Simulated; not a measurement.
# Lu2Zn4, r2SCAN: a self-consistent calculation at fixed positions

Program: an electronic-structure code (development build), plane waves with its own PAW datasets. The cell is a known structure type with other elements put in, at an estimated volume. It was generated, and needn't be a real material.

## Input

Lengths are in Å, energies in eV and positions fractional. Keys for the starting density, mixing and convergence are left out.

```yaml
crystal:
  lattice:
    - [0.0, 3.832669, 3.832669]
    - [3.832669, 0.0, 3.832669]
    - [3.832669, 3.832669, 0.0]
  atoms:
    - { symbol: Lu, position: [0.0, 0.0, 0.0] }
    - { symbol: Lu, position: [0.25, 0.25, 0.25] }
    - { symbol: Zn, position: [0.625, 0.625, 0.625] }
    - { symbol: Zn, position: [0.125, 0.625, 0.625] }
    - { symbol: Zn, position: [0.625, 0.625, 0.125] }
    - { symbol: Zn, position: [0.625, 0.125, 0.625] }
kpoints:
  mp_grid: { grid: [4, 4, 4], shift: [0.0, 0.0, 0.0] }
magnetization:
  spin_polarized: false
scf:
  occupations: { method: fermi_dirac }
  lower_state_search: "off"
hamiltonian:
  pseudopotentials: { kind: paw }
  xc: r2scan
basis:
  ecutwfc: 500
```

## Result

- Free energy: -42792.1670 eV per cell, -7132.0278 eV per atom (its zero depends on the PAW datasets)
- Energy extrapolated to zero smearing: -42792.1001 eV per cell
- Valence electrons: 98
- k-points at the start of the run: 8
- Spin: not polarised

Electrons near each atom are the smooth valence density's integral over a sphere (radii in Å: Lu 1.40, Zn 1.40). The spheres may overlap, only waves up to 11 Å⁻¹ are summed, and the values aren't ionic charges.

| Atom | Electrons |
|---|---|
| Lu 1 | 22.82 |
| Lu 2 | 22.82 |
| Zn 3 | 11.42 |
| Zn 4 | 11.42 |
| Zn 5 | 11.42 |
| Zn 6 | 11.42 |

Long-wave Fourier components of the smooth valence density, as its integral over the cell times exp(-iG·r), in electrons:

| h k l | d, Å | Re | Im |
|---|---|---|---|
| 0 0 1 | 4.426 | 6.29 | -6.29 |
| 0 1 0 | 4.426 | 6.29 | -6.29 |
| 1 0 0 | 4.426 | 6.29 | -6.29 |
| 1 1 1 | 4.426 | 6.29 | 6.29 |
| 0 1 -1 | 2.710 | 32.1 | 0.00 |
| 1 0 -1 | 2.710 | 32.1 | 0.00 |
| 1 1 2 | 2.710 | 32.1 | 0.00 |
| 1 2 1 | 2.710 | 32.1 | 0.00 |
| 1 -1 0 | 2.710 | 32.1 | 0.00 |
| 2 1 1 | 2.710 | 32.1 | 0.00 |
| 0 1 2 | 2.311 | 24.5 | 24.5 |
| 0 2 1 | 2.311 | 24.5 | 24.5 |
| 1 0 2 | 2.311 | 24.5 | 24.5 |
| 1 1 -1 | 2.311 | 24.5 | -24.5 |

This state isn't known to be the ground state.
